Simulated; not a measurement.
# CuCsBr3, a composed functional: a self-consistent calculation at fixed positions

Program: an electronic-structure code (development build), plane waves with its own PAW datasets. The cell is a known structure type with other elements put in, at an estimated volume. It was generated, and needn't be a real material.

## Input

Lengths are in Å, energies in eV and positions fractional. Keys for the starting density, mixing and convergence are left out.

```yaml
crystal:
  lattice:
    - [5.398372, 0.0, 0.0]
    - [0.0, 5.398372, 0.0]
    - [0.0, 0.0, 5.398372]
  atoms:
    - { symbol: Cu, position: [0.5, 0.5, 0.5] }
    - { symbol: Cs, position: [0.0, 0.0, 0.0] }
    - { symbol: Br, position: [0.0, 0.5, 0.5] }
    - { symbol: Br, position: [0.5, 0.0, 0.5] }
    - { symbol: Br, position: [0.5, 0.5, 0.0] }
kpoints:
  mp_grid: { grid: [4, 4, 4], shift: [0.5, 0.5, 0.5] }
magnetization:
  spin_polarized: false
scf:
  occupations: { method: fermi_dirac, width: 0.0343 }
  lower_state_search: "off"
hamiltonian:
  pseudopotentials: { kind: paw }
  xc:
    exchange: { pbe: { weight: 1.0, kappa: 0.47, mu: 0.1863 } }
    correlation: pbesol
basis:
  ecutwfc: 420
```

## Result

- Free energy: -20553.4479 eV per cell, -4110.6896 eV per atom (its zero depends on the PAW datasets)
- Energy extrapolated to zero smearing: -20553.4378 eV per cell
- Valence electrons: 49
- k-points at the start of the run: 4
- Spin: not polarised

Electrons near each atom are the smooth valence density's integral over a sphere (radii in Å: Cu 1.40, Cs 1.40, Br 1.40). The spheres may overlap, only waves up to 11 Å⁻¹ are summed, and the values aren't ionic charges.

| Atom | Electrons |
|---|---|
| Cu 1 | 18.07 |
| Cs 2 | 6.62 |
| Br 3 | 6.03 |
| Br 4 | 6.03 |
| Br 5 | 6.03 |

Long-wave Fourier components of the smooth valence density, as the integral over the cell of the density times exp(-iG·r), in electrons:

| h k l | d, Å | Re | Im |
|---|---|---|---|
| 0 0 1 | 5.398 | -16.4 | 0.00 |
| 0 1 0 | 5.398 | -16.4 | 0.00 |
| 1 0 0 | 5.398 | -16.4 | 0.00 |
| 0 1 1 | 3.817 | 16.1 | 0.00 |
| 0 1 -1 | 3.817 | 16.1 | 0.00 |
| 1 0 1 | 3.817 | 16.1 | 0.00 |
| 1 0 -1 | 3.817 | 16.1 | 0.00 |
| 1 1 0 | 3.817 | 16.1 | 0.00 |
| 1 -1 0 | 3.817 | 16.1 | 0.00 |
| 1 1 1 | 3.117 | -2.36 | 0.00 |
| 1 1 -1 | 3.117 | -2.36 | 0.00 |
| 1 -1 1 | 3.117 | -2.36 | 0.00 |
| 1 -1 -1 | 3.117 | -2.36 | 0.00 |
| 0 0 2 | 2.699 | 22.9 | 0.00 |

This state isn't known to be the ground state.
